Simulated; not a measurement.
# Li2SnCd, a composed functional: a self-consistent calculation at fixed positions

Program: an electronic-structure code (development build), plane waves with its own PAW datasets. The cell is a known structure type with other elements put in, then strained and with its atoms displaced. It was generated, and needn't be a real material.

## Input

Lengths are in Å, energies in eV and positions fractional. Keys for the starting density, mixing and convergence are left out.

```yaml
crystal:
  lattice:
    - [-0.012462, 3.561317, 3.492948]
    - [3.440337, -0.000733, 3.481219]
    - [3.42455, 3.533801, 0.015054]
  atoms:
    - { symbol: Li, position: [0.260577, 0.26397, 0.251289] }
    - { symbol: Li, position: [0.747292, 0.754421, 0.764398] }
    - { symbol: Sn, position: [0.015841, 0.991953, 0.989999] }
    - { symbol: Cd, position: [0.496777, 0.510643, 0.516957] }
kpoints:
  mp_grid: { grid: [5, 5, 5], shift: [0.5, 0.0, 0.5] }
magnetization:
  spin_polarized: false
scf:
  occupations: { method: gaussian, width: 0.055 }
  lower_state_search: "off"
hamiltonian:
  pseudopotentials: { kind: paw }
  xc: { exchange: { pbe: 0.73, b88: 0.27 }, correlation: pbe }
basis:
  ecutwfc: 420
```

## Result

- Free energy: -14699.9314 eV per cell, -3674.9829 eV per atom (its zero depends on the PAW datasets)
- Energy extrapolated to zero smearing: -14699.9291 eV per cell
- Valence electrons: 40
- k-points at the start of the run: 63
- Spin: not polarised

Electrons near each atom are the smooth valence density's integral over a sphere (radii in Å: Li 1.40, Sn 1.40, Cd 1.40). The spheres may overlap, only waves up to 11 Å⁻¹ are summed, and the values aren't ionic charges.

| Atom | Electrons |
|---|---|
| Li 1 | 2.61 |
| Li 2 | 2.60 |
| Sn 3 | 12.17 |
| Cd 4 | 18.64 |

Long-wave Fourier components of the smooth valence density, as the integral over the cell of the density times exp(-iG·r), in electrons:

| h k l | d, Å | Re | Im |
|---|---|---|---|
| 1 0 0 | 4.047 | -5.93 | -1.32 |
| 0 1 0 | 4.029 | -5.81 | 1.57 |
| 1 1 1 | 4.028 | -5.38 | 2.53 |
| 0 0 1 | 4.005 | -5.44 | 2.30 |
| 1 0 1 | 3.548 | 20.1 | -1.32 |
| 1 1 0 | 3.479 | 19.9 | -0.81 |
| 0 1 1 | 3.439 | 19.5 | -1.07 |
| 2 1 1 | 2.494 | 21.5 | -2.63 |
| 1 -1 0 | 2.479 | 21.4 | 0.12 |
| 0 1 -1 | 2.475 | 21.5 | 0.35 |
| 1 1 2 | 2.459 | 21.0 | -3.04 |
| 1 2 1 | 2.447 | 21.0 | -2.69 |
| 1 0 -1 | 2.445 | 21.1 | 0.46 |
| 2 0 1 | 2.139 | -4.24 | -0.12 |

This state isn't known to be the ground state.
